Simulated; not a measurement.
# Ce2, a composed functional: a self-consistent calculation at fixed positions

Program: an electronic-structure code (development build), plane waves with its own PAW datasets. The cell is strained, with displaced atoms. It was generated, and needn't be a real material.

## Input

Lengths are in Å, energies in eV and positions fractional. Keys for the starting density, mixing and convergence are left out.

```yaml
crystal:
  lattice:
    - [1.50825499, 2.98709684, 0.01509396]
    - [1.53432602, -3.00052513, -0.0103884]
    - [-0.00797847, -0.02225411, -5.25551989]
  atoms:
    - { symbol: Ce, position: [0.10807921, 0.89587956, 0.74176995] }
    - { symbol: Ce, position: [0.88802765, 0.08540664, 0.24662168] }
kpoints:
  mp_grid: { grid: [7, 7, 4], shift: [0.5, 0.0, 0.0] }
magnetization:
  spin_polarized: false
scf:
  occupations: { method: fermi_dirac }
  lower_state_search: standard
hamiltonian:
  pseudopotentials: { kind: paw }
  xc: { exchange: r2scan, correlation: pbe }
basis:
  ecutwfc: 500
```

## Result

- Free energy: -13177.8077 eV per cell, -6588.9038 eV per atom (its zero depends on the PAW datasets)
- Energy extrapolated to zero smearing: -13177.7290 eV per cell
- Valence electrons: 24
- k-points at the start of the run: 99
- Spin: not polarised

Electrons near each atom are the smooth valence density's integral over a sphere (radii in Å: Ce 1.40). The spheres may overlap, only waves up to 11 Å⁻¹ are summed, and the values aren't ionic charges.

| Atom | Electrons |
|---|---|
| Ce 1 | 9.77 |
| Ce 2 | 9.77 |

Long-wave Fourier components of the smooth valence density, as its integral over the cell times exp(-iG·r), in electrons:

| h k l | d, Å | Re | Im |
|---|---|---|---|
| 0 0 1 | 5.255 | -0.27 | -0.01 |
| 1 -1 0 | 2.994 | 2.58 | -0.12 |
| 0 1 0 | 2.722 | 6.22 | 0.37 |
| 1 0 0 | 2.703 | 5.70 | 0.07 |
| 0 0 2 | 2.628 | -6.81 | -0.50 |
| 1 -1 -1 | 2.611 | -6.46 | 0.54 |
| 1 -1 1 | 2.592 | 6.29 | -0.06 |
| 0 1 1 | 2.418 | -3.18 | -0.30 |
| 0 1 -1 | 2.416 | 3.01 | 0.07 |
| 1 0 -1 | 2.410 | -3.57 | 0.09 |
| 1 0 1 | 2.397 | 3.37 | 0.16 |
| 1 -1 -2 | 1.983 | -0.64 | 0.08 |
| 1 -1 2 | 1.967 | -0.76 | -0.02 |
| 0 1 2 | 1.892 | -1.65 | -0.22 |

This state isn't known to be the ground state.
